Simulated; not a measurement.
# Cl12Ge4, a composed functional: a self-consistent calculation at fixed positions

Program: an electronic-structure code (development build), plane waves with its own PAW datasets. The cell is a slab in vacuum. It was generated, and needn't be a real material.

## Input

Lengths are in Å, energies in eV and positions fractional. Keys for the starting density, mixing and convergence are left out.

```yaml
crystal:
  lattice:
    - [6.749988, 0.0, 0.0]
    - [-3.271743, -5.860307, 0.0]
    - [0.0, 0.0, 27.45379036]
  atoms:
    - { symbol: Cl, position: [0.145471, 0.169536, 0.31961026] }
    - { symbol: Cl, position: [0.82673, 0.830942, 0.5259793] }
    - { symbol: Cl, position: [0.596637, 0.582301, 0.42071377] }
    - { symbol: Cl, position: [0.282365, 0.26082, 0.63675427] }
    - { symbol: Ge, position: [0.88247, 0.545149, 0.47251035] }
    - { symbol: Ge, position: [0.559256, 0.21345, 0.69038884] }
    - { symbol: Ge, position: [0.567808, 0.902947, 0.47420612] }
    - { symbol: Ge, position: [0.236867, 0.57145, 0.69024572] }
    - { symbol: Cl, position: [0.225629, 0.836173, 0.42731773] }
    - { symbol: Cl, position: [0.865557, 0.516666, 0.63482988] }
    - { symbol: Cl, position: [0.919662, 0.570836, 0.30961117] }
    - { symbol: Cl, position: [0.60689, 0.233747, 0.5270351] }
    - { symbol: Cl, position: [0.583471, 0.899864, 0.31935914] }
    - { symbol: Cl, position: [0.209301, 0.575049, 0.52055536] }
    - { symbol: Cl, position: [0.863247, 0.209073, 0.4189991] }
    - { symbol: Cl, position: [0.51708, 0.850796, 0.6400549] }
kpoints:
  mp_grid: { grid: [3, 3, 1], shift: [0.0, 0.0, 0.0] }
magnetization:
  spin_polarized: false
scf:
  occupations: { method: fermi_dirac }
  lower_state_search: "off"
hamiltonian:
  pseudopotentials: { kind: paw }
  xc:
    exchange: { pbe: { weight: 1.0, kappa: 0.629, mu: 0.133 } }
    correlation: { pbe: { weight: 1.0, beta: 0.0634 } }
efield:
  axis: 3
  dipole_correction: true
  amplitude: 0.037
basis:
  ecutwfc: 420
```

## Result

- Free energy: -29727.0002 eV per cell, -1857.9375 eV per atom (its zero depends on the PAW datasets)
- Energy extrapolated to zero smearing: -29726.6261 eV per cell
- Valence electrons: 140
- k-points at the start of the run: 5
- Spin: not polarised

Electrons near each atom are the smooth valence density's integral over a sphere (radii in Å: Cl 1.28, Ge 1.40). The spheres may overlap, only waves up to 11 Å⁻¹ are summed, and the values aren't ionic charges.

| Atom | Electrons |
|---|---|
| Cl 1 | 5.82 |
| Cl 2 | 6.14 |
| Cl 3 | 6.07 |
| Cl 4 | 6.07 |
| Ge 5 | 12.54 |
| Ge 6 | 12.38 |
| Ge 7 | 12.52 |
| Ge 8 | 12.43 |
| Cl 9 | 6.11 |
| Cl 10 | 6.05 |
| Cl 11 | 5.83 |
| Cl 12 | 6.14 |
| Cl 13 | 5.83 |
| Cl 14 | 6.13 |
| Cl 15 | 6.05 |
| Cl 16 | 6.11 |

Long-wave Fourier components of the smooth valence density, as its integral over the cell times exp(-iG·r), in electrons:

| h k l | d, Å | Re | Im |
|---|---|---|---|
| 0 0 1 | 27.454 | -98.6 | 11.3 |
| 0 0 2 | 13.727 | 19.8 | -4.11 |
| 0 0 3 | 9.151 | 16.1 | -18.0 |
| 0 0 4 | 6.863 | 10.6 | 34.6 |
| 1 0 0 | 5.894 | -12.4 | 11.0 |
| 0 1 0 | 5.860 | -12.8 | 8.29 |
| 1 -1 0 | 5.805 | -30.1 | 2.37 |
| 1 0 1 | 5.762 | 18.4 | -29.9 |
| 1 0 -1 | 5.762 | -4.59 | 0.62 |
| 0 1 1 | 5.731 | 17.1 | -22.5 |
| 0 1 -1 | 5.731 | -2.02 | -0.67 |
| 1 -1 1 | 5.679 | 22.5 | -11.3 |
| 1 -1 -1 | 5.679 | 19.5 | 8.35 |
| 0 0 5 | 5.491 | -46.5 | -31.5 |

This state isn't known to be the ground state.
